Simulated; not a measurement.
# Mo2SrSb2, PBE with spin-orbit coupling: a self-consistent calculation at fixed positions

Program: an electronic-structure code (development build), plane waves with its own PAW datasets. The cell is a known structure type with other elements put in, at an estimated volume. It was generated, and needn't be a real material.

## Input

Lengths are in Å, energies in eV and positions fractional. Keys for the starting density, mixing and convergence are left out.

```yaml
crystal:
  lattice:
    - [2.259639, 3.913806, 0.0]
    - [-2.259639, 3.913806, 0.0]
    - [0.0, 0.0, 7.749056]
  atoms:
    - { symbol: Mo, position: [0.3333, 0.3334, 0.6311], spin: 2, spin_axis: [0.0, 0.0, 1.0] }
    - { symbol: Mo, position: [0.6667, 0.6666, 0.3689], spin: 2, spin_axis: [0.0, 0.0, 1.0] }
    - { symbol: Sr, position: [0.0, 0.0, 0.0] }
    - { symbol: Sb, position: [0.3333, 0.3334, 0.2688] }
    - { symbol: Sb, position: [0.6667, 0.6666, 0.7312] }
kpoints:
  mp_grid: { grid: [5, 5, 3], shift: [0.0, 0.0, 0.0] }
magnetization:
  noncollinear: true
  spin_orbit: true
scf:
  occupations: { method: gaussian, width: 0.0287 }
hamiltonian:
  pseudopotentials: { kind: paw_fr }
  xc: pbe
basis:
  ecutwfc: 420
```

## Result

- Free energy: -26431.9992 eV per cell, -5286.3998 eV per atom (its zero depends on the PAW datasets)
- Energy extrapolated to zero smearing: -26431.9982 eV per cell
- Valence electrons: 68
- k-points at the start of the run: 24
- Spin: spinor wavefunctions
- Total spin moment of the cell: about (0.0, 0.0, 1.3) μB

Electrons near each atom are the smooth valence density's integral over a sphere (radii in Å: Mo 1.40, Sr 1.40, Sb 1.40). The spheres may overlap, only waves up to 11 Å⁻¹ are summed, and the values aren't ionic charges. The spin moments are the program's own, under a smooth weight round each atom that overlaps its neighbours', so an atom can show some of a neighbour's spin and they needn't add up to the total.

| Atom | Electrons | Spin moment (x, y, z), μB |
|---|---|---|
| Mo 1 | 12.45 | 0.00, 0.00, 0.47 |
| Mo 2 | 12.45 | 0.00, 0.00, 0.47 |
| Sr 3 | 8.04 | 0.00, 0.00, 0.00 |
| Sb 4 | 13.35 | 0.00, 0.00, -0.01 |
| Sb 5 | 13.35 | 0.00, 0.00, -0.01 |

Long-wave Fourier components of the smooth valence density, as its integral over the cell times exp(-iG·r), in electrons:

| h k l | d, Å | Re | Im |
|---|---|---|---|
| 0 0 1 | 7.749 | -11.9 | 0.00 |
| 0 1 0 | 3.914 | -14.4 | 0.00 |
| 1 1 0 | 3.914 | -14.4 | 0.00 |
| 1 0 0 | 3.914 | -14.4 | 0.00 |
| 0 0 2 | 3.874 | -16.3 | 0.00 |
| 0 1 1 | 3.494 | 6.70 | 0.00 |
| 0 1 -1 | 3.494 | 18.4 | 0.00 |
| 1 1 1 | 3.494 | 18.4 | 0.00 |
| 1 1 -1 | 3.494 | 6.69 | 0.00 |
| 1 0 1 | 3.494 | 6.69 | 0.00 |
| 1 0 -1 | 3.494 | 18.4 | 0.00 |
| 0 1 2 | 2.753 | 4.11 | 0.00 |
| 0 1 -2 | 2.753 | 21.3 | 0.00 |
| 1 0 2 | 2.753 | 4.10 | 0.00 |

This state isn't known to be the ground state.
